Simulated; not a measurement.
# ScV2O8K3, PBE: a self-consistent calculation at fixed positions

Program: an electronic-structure code (development build), plane waves with its own PAW datasets. The cell is strained, with displaced atoms. It was generated, and needn't be a real material.

## Input

Lengths are in Å, energies in eV and positions fractional. Keys for the starting density, mixing and convergence are left out.

```yaml
crystal:
  lattice:
    - [5.80926229, 0.14026453, -0.04246755]
    - [-2.78315843, 4.82739952, 0.04129555]
    - [-0.05507269, 0.03004122, 7.5508092]
  atoms:
    - { symbol: Sc, position: [0.99441944, 0.99310798, 0.50147837] }
    - { symbol: V, position: [0.67088451, 0.3336934, 0.74517457] }
    - { symbol: V, position: [0.3423754, 0.66999634, 0.25342809] }
    - { symbol: O, position: [0.66667463, 0.33677051, 0.9642495] }
    - { symbol: O, position: [0.33762943, 0.66832736, 0.03718682] }
    - { symbol: O, position: [0.34077847, 0.16433185, 0.66482919] }
    - { symbol: O, position: [0.82946427, 0.17021932, 0.66553124] }
    - { symbol: O, position: [0.82738837, 0.65485382, 0.66522834] }
    - { symbol: O, position: [0.16590449, 0.33928099, 0.33370558] }
    - { symbol: O, position: [0.16477923, 0.82807771, 0.33306333] }
    - { symbol: O, position: [0.65919592, 0.82616309, 0.33529356] }
    - { symbol: K, position: [0.67049764, 0.33417017, 0.30928404] }
    - { symbol: K, position: [0.32331093, 0.66428227, 0.68985442] }
    - { symbol: K, position: [0.00086331, 0.00364752, 0.99934633] }
kpoints:
  mp_grid: { grid: [4, 4, 3], shift: [0.5, 0.5, 0.0] }
magnetization:
  spin_polarized: false
scf:
  occupations: { method: fermi_dirac }
  lower_state_search: "off"
hamiltonian:
  pseudopotentials: { kind: paw }
  xc: pbe
basis:
  ecutwfc: 420
```

## Result

- Free energy: -17129.4225 eV per cell, -1223.5302 eV per atom (its zero depends on the PAW datasets)
- Energy extrapolated to zero smearing: -17129.4225 eV per cell
- Valence electrons: 112
- k-points at the start of the run: 24
- Spin: not polarised

Electrons near each atom are the smooth valence density's integral over a sphere (radii in Å: Sc 1.40, V 1.40, O 0.95, K 1.40). The spheres may overlap, only waves up to 11 Å⁻¹ are summed, and the values aren't ionic charges.

| Atom | Electrons |
|---|---|
| Sc 1 | 9.98 |
| V 2 | 15.02 |
| V 3 | 14.90 |
| O 4 | 5.69 |
| O 5 | 5.72 |
| O 6 | 5.70 |
| O 7 | 5.77 |
| O 8 | 5.79 |
| O 9 | 5.73 |
| O 10 | 5.72 |
| O 11 | 5.74 |
| K 12 | 7.88 |
| K 13 | 7.88 |
| K 14 | 7.80 |

Long-wave Fourier components of the smooth valence density, as its integral over the cell times exp(-iG·r), in electrons:

| h k l | d, Å | Re | Im |
|---|---|---|---|
| 0 0 1 | 7.550 | -14.5 | -0.01 |
| 1 0 0 | 5.103 | -2.63 | 0.84 |
| 0 1 0 | 4.893 | -3.02 | 0.43 |
| 1 -1 0 | 4.888 | -3.19 | -0.01 |
| 1 0 -1 | 4.245 | 10.1 | -1.08 |
| 1 0 1 | 4.211 | -23.2 | 0.33 |
| 1 -1 -1 | 4.135 | -23.2 | 1.16 |
| 0 1 1 | 4.122 | 11.1 | -0.38 |
| 0 1 -1 | 4.090 | -23.3 | -0.38 |
| 1 -1 1 | 4.072 | 11.4 | -0.49 |
| 0 0 2 | 3.775 | -19.9 | -0.44 |
| 1 0 -2 | 3.047 | 18.9 | -0.17 |
| 1 0 2 | 3.022 | 15.1 | 0.17 |
| 1 -1 -2 | 3.012 | 16.3 | -0.52 |

This state isn't known to be the ground state.
